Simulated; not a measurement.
# BaCGeH, PBE with spin-orbit coupling: a self-consistent calculation at fixed positions

Program: an electronic-structure code (development build), plane waves with its own PAW datasets. The cell is a known structure type with other elements put in, then strained and with its atoms displaced. It was generated, and needn't be a real material.

## Input

Lengths are in Å, energies in eV and positions fractional. Keys for the starting density, mixing and convergence are left out.

```yaml
crystal:
  lattice:
    - [2.121136, 3.632479, 0.018679]
    - [-2.112044, 3.62723, -0.004612]
    - [0.027962, 0.00975, 5.040359]
  atoms:
    - { symbol: Ba, position: [0.996809, 0.000269, 0.000508] }
    - { symbol: C, position: [0.685337, 0.658518, 0.531081] }
    - { symbol: Ge, position: [0.341927, 0.334575, 0.453613] }
    - { symbol: H, position: [0.673486, 0.660457, 0.864277] }
kpoints:
  mp_grid: { grid: [5, 5, 4], shift: [0.5, 0.5, 0.5] }
magnetization:
  noncollinear: true
  spin_orbit: true
scf:
  occupations: { method: fermi_dirac, width: 0.1217 }
hamiltonian:
  pseudopotentials: { kind: paw_fr }
  xc: pbe
basis:
  ecutwfc: 420
```

## Result

- Free energy: -10513.7373 eV per cell, -2628.4343 eV per atom (its zero depends on the PAW datasets)
- Energy extrapolated to zero smearing: -10513.6920 eV per cell
- Valence electrons: 29
- k-points at the start of the run: 50
- Spin: spinor wavefunctions, with every site's spin moment under 0.01 μB

Electrons near each atom are the smooth valence density's integral over a sphere (radii in Å: Ba 1.40, C 1.06, Ge 1.40, H 0.66). The spheres may overlap, only waves up to 11 Å⁻¹ are summed, and the values aren't ionic charges.

| Atom | Electrons |
|---|---|
| Ba 1 | 7.39 |
| C 2 | 3.23 |
| Ge 3 | 12.73 |
| H 4 | 0.61 |

Long-wave Fourier components of the smooth valence density, as its integral over the cell times exp(-iG·r), in electrons:

| h k l | d, Å | Re | Im |
|---|---|---|---|
| 0 0 1 | 5.040 | -7.67 | -2.18 |
| 1 0 0 | 3.661 | -2.67 | -5.65 |
| 0 1 0 | 3.653 | -2.71 | -6.27 |
| 1 1 0 | 3.630 | -2.09 | 6.69 |
| 1 0 1 | 2.978 | 5.86 | 7.25 |
| 0 1 -1 | 2.969 | 12.1 | 5.50 |
| 1 1 1 | 2.951 | 11.7 | -5.92 |
| 0 1 1 | 2.947 | 5.68 | 7.32 |
| 1 0 -1 | 2.946 | 12.1 | 4.96 |
| 1 1 -1 | 2.940 | 5.06 | -7.42 |
| 0 0 2 | 2.520 | 11.0 | 4.61 |
| 1 -1 0 | 2.116 | 10.6 | -0.57 |
| 2 1 0 | 2.103 | 10.4 | -1.07 |
| 1 2 0 | 2.099 | 10.4 | -0.51 |

This state isn't known to be the ground state.
